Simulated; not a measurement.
# PtTb, a composed functional: a self-consistent calculation at fixed positions

Program: an electronic-structure code (development build), plane waves with its own PAW datasets. The cell is a known structure type with other elements put in, then strained and with its atoms displaced. It was generated, and needn't be a real material.

## Input

Lengths are in Å, energies in eV and positions fractional. Keys for the starting density, mixing and convergence are left out.

```yaml
crystal:
  lattice:
    - [3.629032, 0.036706, -0.001229]
    - [0.036706, 3.567167, -0.029489]
    - [-0.001229, -0.029489, 3.608708]
  atoms:
    - { symbol: Pt, position: [0.129305, 0.957805, 0.96828] }
    - { symbol: Tb, position: [0.462947, 0.503423, 0.455555] }
kpoints:
  mp_grid: { grid: [5, 5, 5], shift: [0.0, 0.0, 0.0] }
magnetization:
  spin_polarized: false
scf:
  occupations: { method: fermi_dirac, width: 0.0738 }
  lower_state_search: "off"
hamiltonian:
  pseudopotentials: { kind: paw }
  xc:
    exchange: { pbe: { weight: 1.0, kappa: 0.742, mu: 0.24 } }
    correlation: { pbe: { weight: 1.0, beta: 0.068 } }
basis:
  ecutwfc: 420
```

## Result

- Free energy: -22513.1503 eV per cell, -11256.5752 eV per atom (its zero depends on the PAW datasets)
- Energy extrapolated to zero smearing: -22512.8704 eV per cell
- Valence electrons: 37
- k-points at the start of the run: 63
- Spin: not polarised

Electrons near each atom are the smooth valence density's integral over a sphere (radii in Å: Pt 1.40, Tb 1.40). The spheres may overlap, only waves up to 11 Å⁻¹ are summed, and the values aren't ionic charges.

| Atom | Electrons |
|---|---|
| Pt 1 | 16.99 |
| Tb 2 | 16.99 |

Long-wave Fourier components of the smooth valence density, as the integral over the cell of the density times exp(-iG·r), in electrons:

| h k l | d, Å | Re | Im |
|---|---|---|---|
| 1 0 0 | 3.628 | -4.22 | -12.3 |
| 0 0 1 | 3.608 | -0.26 | -1.13 |
| 0 1 0 | 3.566 | -0.98 | 3.60 |
| 1 1 0 | 2.570 | 17.9 | -2.65 |
| 1 0 -1 | 2.559 | 15.0 | -8.24 |
| 1 0 1 | 2.558 | 16.3 | -0.29 |
| 0 1 -1 | 2.558 | 18.8 | -2.39 |
| 1 -1 0 | 2.518 | 13.9 | -5.40 |
| 0 1 1 | 2.516 | 17.7 | 6.58 |
| 1 1 -1 | 2.105 | -3.22 | -4.13 |
| 1 1 1 | 2.081 | -0.86 | -6.16 |
| 1 -1 1 | 2.076 | -2.75 | -9.33 |
| 1 -1 -1 | 2.054 | -6.14 | -6.12 |
| 2 0 0 | 1.814 | 5.63 | -2.26 |

This state isn't known to be the ground state. Spin polarisation was switched off, and a magnetic state may lie much lower.
